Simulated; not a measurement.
# Ag4Be8, r2SCAN: a self-consistent calculation at fixed positions

Program: an electronic-structure code (development build), plane waves with its own PAW datasets. The cell is a slab in vacuum. It was generated, and needn't be a real material.

## Input

Lengths are in Å, energies in eV and positions fractional. Keys for the starting density, mixing and convergence are left out.

```yaml
crystal:
  lattice:
    - [4.438316, 0.0, 0.0]
    - [0.131224, 4.320193, 0.0]
    - [0.0, 0.0, 22.60792067]
  atoms:
    - { symbol: Ag, position: [0.318483, 0.704036, 0.4484701] }
    - { symbol: Ag, position: [0.817141, 0.251451, 0.59406056] }
    - { symbol: Ag, position: [0.281107, 0.153546, 0.37597443] }
    - { symbol: Ag, position: [0.781846, 0.711774, 0.52383368] }
    - { symbol: Be, position: [0.074532, 0.189945, 0.48022416] }
    - { symbol: Be, position: [0.563992, 0.743739, 0.62402557] }
    - { symbol: Be, position: [0.555489, 0.1771, 0.490246] }
    - { symbol: Be, position: [0.043737, 0.707398, 0.61520122] }
    - { symbol: Be, position: [0.822915, 0.432439, 0.4128584] }
    - { symbol: Be, position: [0.291613, 0.955906, 0.55644676] }
    - { symbol: Be, position: [0.77079, 0.985369, 0.41387003] }
    - { symbol: Be, position: [0.308767, 0.455751, 0.55317918] }
kpoints:
  mp_grid: { grid: [4, 4, 1], shift: [0.5, 0.5, 0.0] }
magnetization:
  spin_polarized: false
scf:
  occupations: { method: fermi_dirac }
  lower_state_search: "off"
hamiltonian:
  pseudopotentials: { kind: paw }
  xc: r2scan
efield:
  axis: 3
  dipole_correction: true
basis:
  ecutwfc: 500
```

## Result

- Free energy: -31155.9557 eV per cell, -2596.3296 eV per atom (its zero depends on the PAW datasets)
- Energy extrapolated to zero smearing: -31155.8791 eV per cell
- Valence electrons: 92
- k-points at the start of the run: 8
- Spin: not polarised

Electrons near each atom are the smooth valence density's integral over a sphere (radii in Å: Ag 1.40, Be 1.31). The spheres may overlap, only waves up to 11 Å⁻¹ are summed, and the values aren't ionic charges.

| Atom | Electrons |
|---|---|
| Ag 1 | 18.37 |
| Ag 2 | 18.33 |
| Ag 3 | 18.12 |
| Ag 4 | 18.49 |
| Be 5 | 2.20 |
| Be 6 | 1.83 |
| Be 7 | 2.31 |
| Be 8 | 2.14 |
| Be 9 | 1.93 |
| Be 10 | 2.31 |
| Be 11 | 2.10 |
| Be 12 | 2.25 |

Long-wave Fourier components of the smooth valence density, as its integral over the cell times exp(-iG·r), in electrons:

| h k l | d, Å | Re | Im |
|---|---|---|---|
| 0 0 1 | 22.608 | -79.3 | -4.32 |
| 0 0 2 | 11.304 | 47.8 | 4.99 |
| 0 0 3 | 7.536 | -12.6 | -1.16 |
| 0 0 4 | 5.652 | -11.5 | -4.50 |
| 0 0 5 | 4.522 | 18.5 | 7.71 |
| 1 0 0 | 4.436 | -0.03 | 0.11 |
| 1 0 1 | 4.353 | -23.4 | 5.19 |
| 1 0 -1 | 4.353 | 23.5 | -9.88 |
| 0 1 0 | 4.320 | 1.31 | 1.31 |
| 0 1 1 | 4.243 | 1.29 | -11.8 |
| 0 1 -1 | 4.243 | 0.43 | -0.44 |
| 1 0 2 | 4.130 | 37.1 | -5.00 |
| 1 0 -2 | 4.130 | -37.4 | 19.7 |
| 0 1 2 | 4.035 | -9.21 | 25.2 |

This state isn't known to be the ground state.
